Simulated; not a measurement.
# BaV2As2O8, LDA: a self-consistent calculation at fixed positions

Program: an electronic-structure code (development build), plane waves with its own PAW datasets. The cell is a known structure type with other elements put in, at an estimated volume. It was generated, and needn't be a real material.

## Input

Lengths are in Å, energies in eV and positions fractional. Keys for the starting density, mixing and convergence are left out.

```yaml
crystal:
  lattice:
    - [5.11530442, 0.0, 0.0]
    - [-2.5576517, 4.42998433, 0.0]
    - [0.0, -2.95331951, 7.99970428]
  atoms:
    - { symbol: Ba, position: [0.0, 0.0, 0.0] }
    - { symbol: V, position: [0.17014, 0.34028, 0.51042] }
    - { symbol: V, position: [0.82986, 0.65972, 0.48958] }
    - { symbol: As, position: [0.42524, 0.85058, 0.27582] }
    - { symbol: As, position: [0.57476, 0.14942, 0.72418] }
    - { symbol: O, position: [0.35475, 0.7096, 0.06435] }
    - { symbol: O, position: [0.64525, 0.2904, 0.93565] }
    - { symbol: O, position: [0.13106, 0.56702, 0.34428] }
    - { symbol: O, position: [0.77726, 0.90832, 0.34428] }
    - { symbol: O, position: [0.43596, 0.21322, 0.34428] }
    - { symbol: O, position: [0.86894, 0.43298, 0.65572] }
    - { symbol: O, position: [0.22274, 0.09168, 0.65572] }
    - { symbol: O, position: [0.56404, 0.78678, 0.65572] }
kpoints:
  mp_grid: { grid: [4, 4, 3], shift: [0.0, 0.5, 0.0] }
magnetization:
  spin_polarized: false
scf:
  occupations: { method: fermi_dirac }
  lower_state_search: "off"
hamiltonian:
  pseudopotentials: { kind: paw }
  xc: lda
basis:
  ecutwfc: 420
```

## Result

- Free energy: -25491.8954 eV per cell, -1960.9150 eV per atom (its zero depends on the PAW datasets)
- Energy extrapolated to zero smearing: -25491.8242 eV per cell
- Valence electrons: 114
- k-points at the start of the run: 24
- Spin: not polarised

Electrons near each atom are the smooth valence density's integral over a sphere (radii in Å: Ba 1.40, V 1.40, As 1.40, O 0.95). The spheres may overlap, only waves up to 11 Å⁻¹ are summed, and the values aren't ionic charges.

| Atom | Electrons |
|---|---|
| Ba 1 | 7.26 |
| V 2 | 12.29 |
| V 3 | 12.29 |
| As 4 | 16.34 |
| As 5 | 16.34 |
| O 6 | 5.68 |
| O 7 | 5.68 |
| O 8 | 5.72 |
| O 9 | 5.72 |
| O 10 | 5.72 |
| O 11 | 5.72 |
| O 12 | 5.72 |
| O 13 | 5.72 |

Long-wave Fourier components of the smooth valence density, as its integral over the cell times exp(-iG·r), in electrons:

| h k l | d, Å | Re | Im |
|---|---|---|---|
| 0 0 1 | 8.000 | -28.8 | 0.00 |
| 1 0 0 | 4.356 | -12.9 | 0.00 |
| 0 1 -1 | 4.356 | -12.9 | 0.00 |
| 1 -1 0 | 4.356 | -12.9 | 0.00 |
| 0 1 0 | 4.156 | 7.24 | 0.00 |
| 1 0 -1 | 4.156 | 7.24 | 0.00 |
| 1 -1 1 | 4.156 | 7.23 | 0.00 |
| 0 0 2 | 4.000 | -1.32 | 0.00 |
| 1 0 1 | 3.564 | -19.3 | 0.00 |
| 1 -1 -1 | 3.564 | -19.3 | 0.00 |
| 0 1 -2 | 3.564 | -19.3 | 0.00 |
| 0 1 1 | 3.255 | 29.1 | 0.00 |
| 1 0 -2 | 3.255 | 29.1 | 0.00 |
| 1 -1 2 | 3.255 | 29.1 | 0.00 |

This state isn't known to be the ground state.
